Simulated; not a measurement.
# Ge2O6Li4, PBE: a self-consistent calculation at fixed positions

Program: an electronic-structure code (development build), plane waves with its own PAW datasets. The cell is disordered. It was generated, and needn't be a real material.

## Input

Lengths are in Å, energies in eV and positions fractional. Keys for the starting density, mixing and convergence are left out.

```yaml
crystal:
  lattice:
    - [5.527204, -0.6806, -0.250482]
    - [-1.945385, 5.004498, 0.85325]
    - [-0.434679, 1.645163, 5.347956]
  atoms:
    - { symbol: Ge, position: [0.600062, 0.512596, 0.000189] }
    - { symbol: Ge, position: [0.735904, 0.380687, 0.652115] }
    - { symbol: O, position: [0.547752, 0.008116, 0.470347] }
    - { symbol: O, position: [0.957808, 0.782007, 0.28591] }
    - { symbol: Li, position: [0.249572, 0.360428, 0.354369] }
    - { symbol: Li, position: [0.638485, 0.932723, 0.12386] }
    - { symbol: Li, position: [0.229959, 0.860456, 0.765822] }
    - { symbol: Li, position: [0.119146, 0.229742, 0.86161] }
    - { symbol: O, position: [0.499542, 0.62076, 0.590145] }
    - { symbol: O, position: [0.93863, 0.407257, 0.064951] }
    - { symbol: O, position: [0.319395, 0.020833, 0.207601] }
    - { symbol: O, position: [0.191063, 0.65304, 0.491767] }
kpoints:
  mp_grid: { grid: [4, 4, 4], shift: [0.0, 0.0, 0.0] }
magnetization:
  spin_polarized: false
scf:
  occupations: { method: fermi_dirac }
  lower_state_search: "off"
hamiltonian:
  pseudopotentials: { kind: paw }
  xc: pbe
basis:
  ecutwfc: 420
```

## Result

- Free energy: -12799.8273 eV per cell, -1066.6523 eV per atom (its zero depends on the PAW datasets)
- Energy extrapolated to zero smearing: -12799.7664 eV per cell
- Valence electrons: 76
- k-points at the start of the run: 36
- Spin: not polarised

Electrons near each atom are the smooth valence density's integral over a sphere (radii in Å: Ge 1.40, O 0.95, Li 1.40). The spheres may overlap, only waves up to 11 Å⁻¹ are summed, and the values aren't ionic charges.

| Atom | Electrons |
|---|---|
| Ge 1 | 12.84 |
| Ge 2 | 12.81 |
| O 3 | 5.42 |
| O 4 | 5.48 |
| Li 5 | 2.77 |
| Li 6 | 2.99 |
| Li 7 | 2.77 |
| Li 8 | 2.91 |
| O 9 | 5.55 |
| O 10 | 5.51 |
| O 11 | 5.48 |
| O 12 | 5.49 |

Long-wave Fourier components of the smooth valence density, as the integral over the cell of the density times exp(-iG·r), in electrons:

| h k l | d, Å | Re | Im |
|---|---|---|---|
| 0 0 1 | 5.007 | -2.86 | -0.81 |
| 1 0 0 | 4.895 | -10.6 | 9.63 |
| 1 -1 0 | 4.387 | -6.88 | -13.9 |
| 0 1 0 | 4.323 | -17.2 | 0.82 |
| 0 1 1 | 4.314 | 1.23 | -17.6 |
| 1 -1 -1 | 4.151 | 14.1 | -1.67 |
| 1 0 1 | 3.633 | -6.60 | -0.18 |
| 1 0 -1 | 3.381 | 9.38 | 9.25 |
| 1 -1 1 | 2.821 | 11.7 | -5.59 |
| 1 1 1 | 2.743 | 8.02 | 2.88 |
| 0 1 -1 | 2.741 | -10.3 | 6.06 |
| 0 1 2 | 2.735 | -17.7 | 10.5 |
| 2 -1 0 | 2.733 | -0.08 | -0.20 |
| 1 -2 -1 | 2.716 | -2.46 | -6.87 |

This state isn't known to be the ground state.
